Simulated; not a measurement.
# ONH3, LDA: a self-consistent calculation at fixed positions

Program: an electronic-structure code (development build), plane waves with its own PAW datasets. The system is an isolated atom, molecule or cluster in a periodic box.

## Input

Lengths are in Å, energies in eV and positions fractional. Keys for the starting density, mixing and convergence are left out.

```yaml
crystal:
  lattice:
    - [10.726224, 0.0, 0.0]
    - [0.0, 12.146912, 0.0]
    - [0.0, 0.0, 11.013579]
  atoms:
    - { symbol: O, position: [0.545217989, 0.556000394, 0.513920498] }
    - { symbol: "N", position: [0.537515999, 0.445361702, 0.48482822] }
    - { symbol: H, position: [0.533052281, 0.59840873, 0.44765001] }
    - { symbol: H, position: [0.538517506, 0.40159127, 0.557083698] }
    - { symbol: H, position: [0.454782011, 0.436056738, 0.442916302] }
kpoints:
  mp_grid: { grid: [1, 1, 1], shift: [0.0, 0.0, 0.0] }
magnetization:
  spin_polarized: false
scf:
  occupations: { method: fixed }
  lower_state_search: "off"
hamiltonian:
  pseudopotentials: { kind: paw }
  xc: lda
basis:
  ecutwfc: 420
```

## Result

- Free energy: -973.5250 eV per cell, -194.7050 eV per atom (its zero depends on the PAW datasets)
- Valence electrons: 14
- k-points at the start of the run: 1
- Spin: not polarised

Electrons near each atom are the smooth valence density's integral over a sphere (radii in Å: O 0.95, N 1.02, H 0.66). The spheres may overlap, only waves up to 11 Å⁻¹ are summed, and the values aren't ionic charges.

| Atom | Electrons |
|---|---|
| O 1 | 6.04 |
| N 2 | 5.61 |
| H 3 | 1.23 |
| H 4 | 1.07 |
| H 5 | 0.99 |

Long-wave Fourier components of the smooth valence density, as its integral over the cell times exp(-iG·r), in electrons:

| h k l | d, Å | Re | Im |
|---|---|---|---|
| 0 1 0 | 12.147 | -12.6 | 0.03 |
| 0 0 1 | 11.014 | -13.4 | -0.19 |
| 1 0 0 | 10.726 | -13.0 | 3.08 |
| 0 1 1 | 8.159 | 11.8 | 0.10 |
| 0 1 -1 | 8.159 | 12.3 | -0.24 |
| 1 1 0 | 8.040 | 11.5 | -2.80 |
| 1 -1 0 | 8.040 | 12.0 | -2.76 |
| 1 0 1 | 7.684 | 12.4 | -2.79 |
| 1 0 -1 | 7.684 | 12.5 | -3.13 |
| 1 1 1 | 6.494 | -10.7 | 2.55 |
| 1 1 -1 | 6.494 | -11.3 | 2.93 |
| 1 -1 1 | 6.494 | -11.6 | 2.49 |
| 1 -1 -1 | 6.494 | -11.3 | 2.74 |
| 0 2 0 | 6.074 | 9.00 | -0.13 |

This state isn't known to be the ground state.
